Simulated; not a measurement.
# LuBi2O4BrCl, a composed functional: a self-consistent calculation at fixed positions

Program: an electronic-structure code (development build), plane waves with its own PAW datasets. The cell is a crystal's, with a point defect. It was generated, and needn't be a real material.

## Input

Lengths are in Å, energies in eV and positions fractional. Keys for the starting density, mixing and convergence are left out.

```yaml
crystal:
  lattice:
    - [3.9537, 0.00645, -0.01745]
    - [0.00645, 3.956967, -0.027698]
    - [-0.041436, -0.065768, 9.170435]
  atoms:
    - { symbol: Lu, position: [0.984397, 0.964029, 0.995719] }
    - { symbol: Bi, position: [0.47791, 0.509062, 0.750663] }
    - { symbol: Bi, position: [0.525632, 0.493824, 0.25011] }
    - { symbol: O, position: [0.461105, 0.022224, 0.857464] }
    - { symbol: O, position: [0.95983, 0.5043, 0.840568] }
    - { symbol: O, position: [0.504679, 0.013125, 0.1532] }
    - { symbol: O, position: [0.027782, 0.450053, 0.123833] }
    - { symbol: Br, position: [0.043787, 0.978594, 0.49782] }
    - { symbol: Cl, position: [0.915872, 0.487052, 0.443724] }
kpoints:
  mp_grid: { grid: [5, 5, 2], shift: [0.5, 0.5, 0.0] }
magnetization:
  spin_polarized: false
scf:
  occupations: { method: fermi_dirac, width: 0.0232 }
  lower_state_search: "off"
hamiltonian:
  pseudopotentials: { kind: paw }
  xc: { exchange: r2scan, correlation: pbesol }
total_charge: 1
basis:
  ecutwfc: 500
```

## Result

- Free energy: -45784.0376 eV per cell, -5087.1153 eV per atom (its zero depends on the PAW datasets)
- Energy extrapolated to zero smearing: -45784.0376 eV per cell
- Valence electrons: 92
- k-points at the start of the run: 26
- Spin: not polarised

Electrons near each atom are the smooth valence density's integral over a sphere (radii in Å: Lu 1.40, Bi 1.40, O 0.95, Br 1.40, Cl 1.28). The spheres may overlap, only waves up to 11 Å⁻¹ are summed, and the values aren't ionic charges.

| Atom | Electrons |
|---|---|
| Lu 1 | 22.80 |
| Bi 2 | 12.79 |
| Bi 3 | 12.86 |
| O 4 | 5.74 |
| O 5 | 5.77 |
| O 6 | 5.74 |
| O 7 | 5.72 |
| Br 8 | 6.52 |
| Cl 9 | 6.75 |

Long-wave Fourier components of the smooth valence density, as its integral over the cell times exp(-iG·r), in electrons:

| h k l | d, Å | Re | Im |
|---|---|---|---|
| 0 0 1 | 9.169 | 25.8 | -1.10 |
| 0 0 2 | 4.585 | 2.06 | 4.28 |
| 0 1 0 | 3.957 | -0.94 | 2.14 |
| 1 0 0 | 3.954 | 7.79 | 2.60 |
| 0 1 -1 | 3.652 | 20.9 | 1.48 |
| 1 0 -1 | 3.642 | 9.42 | 0.11 |
| 1 0 1 | 3.619 | 15.0 | 0.33 |
| 0 1 1 | 3.614 | 16.6 | 3.15 |
| 0 0 3 | 3.057 | -3.42 | -3.63 |
| 0 1 -2 | 3.017 | 33.4 | 4.97 |
| 1 0 -2 | 3.007 | 40.2 | -0.49 |
| 1 0 2 | 2.981 | 36.3 | 4.23 |
| 0 1 2 | 2.975 | 30.4 | 3.08 |
| 1 1 0 | 2.801 | 12.8 | 1.26 |

This state isn't known to be the ground state.
